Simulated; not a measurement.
# S6Cs2Ag2, PBE: a self-consistent calculation at fixed positions

Program: an electronic-structure code (development build), plane waves with its own PAW datasets. The cell is a known structure type with other elements put in, then strained and with its atoms displaced. It was generated, and needn't be a real material.

## Input

Lengths are in Å, energies in eV and positions fractional. Keys for the starting density, mixing and convergence are left out.

```yaml
crystal:
  lattice:
    - [0.099111, 7.067106, -0.024364]
    - [7.274022, 0.099111, 0.036336]
    - [3.659338, 3.601366, -5.256796]
  atoms:
    - { symbol: S, position: [0.218919, 0.212456, 0.008515] }
    - { symbol: S, position: [0.232782, 0.808389, 0.984537] }
    - { symbol: S, position: [0.804783, 0.783341, 0.006418] }
    - { symbol: S, position: [0.764179, 0.190905, 0.029298] }
    - { symbol: Cs, position: [0.762287, 0.27457, 0.49754] }
    - { symbol: Cs, position: [0.237362, 0.742221, 0.504736] }
    - { symbol: Ag, position: [0.509831, 0.520829, 0.981813] }
    - { symbol: Ag, position: [0.988293, 0.992779, 0.997053] }
    - { symbol: S, position: [0.299262, 0.323668, 0.409097] }
    - { symbol: S, position: [0.731671, 0.725184, 0.575592] }
kpoints:
  mp_grid: { grid: [3, 3, 4], shift: [0.5, 0.5, 0.5] }
magnetization:
  spin_polarized: false
scf:
  occupations: { method: fermi_dirac }
  lower_state_search: "off"
hamiltonian:
  pseudopotentials: { kind: paw }
  xc: pbe
basis:
  ecutwfc: 420
```

## Result

- Free energy: -31931.4857 eV per cell, -3193.1486 eV per atom (its zero depends on the PAW datasets)
- Energy extrapolated to zero smearing: -31931.2877 eV per cell
- Valence electrons: 92
- k-points at the start of the run: 18
- Spin: not polarised

Electrons near each atom are the smooth valence density's integral over a sphere (radii in Å: S 1.32, Cs 1.40, Ag 1.40). The spheres may overlap, only waves up to 11 Å⁻¹ are summed, and the values aren't ionic charges.

| Atom | Electrons |
|---|---|
| S 1 | 5.07 |
| S 2 | 5.25 |
| S 3 | 5.55 |
| S 4 | 5.29 |
| Cs 5 | 6.70 |
| Cs 6 | 6.70 |
| Ag 7 | 18.28 |
| Ag 8 | 19.03 |
| S 9 | 5.17 |
| S 10 | 5.28 |

Long-wave Fourier components of the smooth valence density, as its integral over the cell times exp(-iG·r), in electrons:

| h k l | d, Å | Re | Im |
|---|---|---|---|
| 0 1 0 | 6.012 | 1.50 | 3.50 |
| 0 1 1 | 5.954 | 3.20 | 1.32 |
| 1 0 1 | 5.885 | 1.02 | 0.44 |
| 1 0 0 | 5.847 | 2.44 | 2.28 |
| 0 0 1 | 5.263 | 30.5 | 1.02 |
| 1 1 1 | 5.139 | 30.4 | 0.37 |
| 1 -1 0 | 4.998 | 30.3 | 0.59 |
| 1 1 0 | 3.680 | 31.0 | 0.50 |
| 1 1 2 | 3.673 | 31.3 | 3.54 |
| 1 -1 1 | 3.646 | 31.8 | 2.34 |
| 0 2 1 | 3.636 | 30.7 | -2.87 |
| 1 -1 -1 | 3.602 | 30.3 | -0.67 |
| 2 0 1 | 3.533 | 30.1 | 2.45 |
| 0 1 -1 | 3.173 | 9.31 | 2.85 |

This state isn't known to be the ground state.
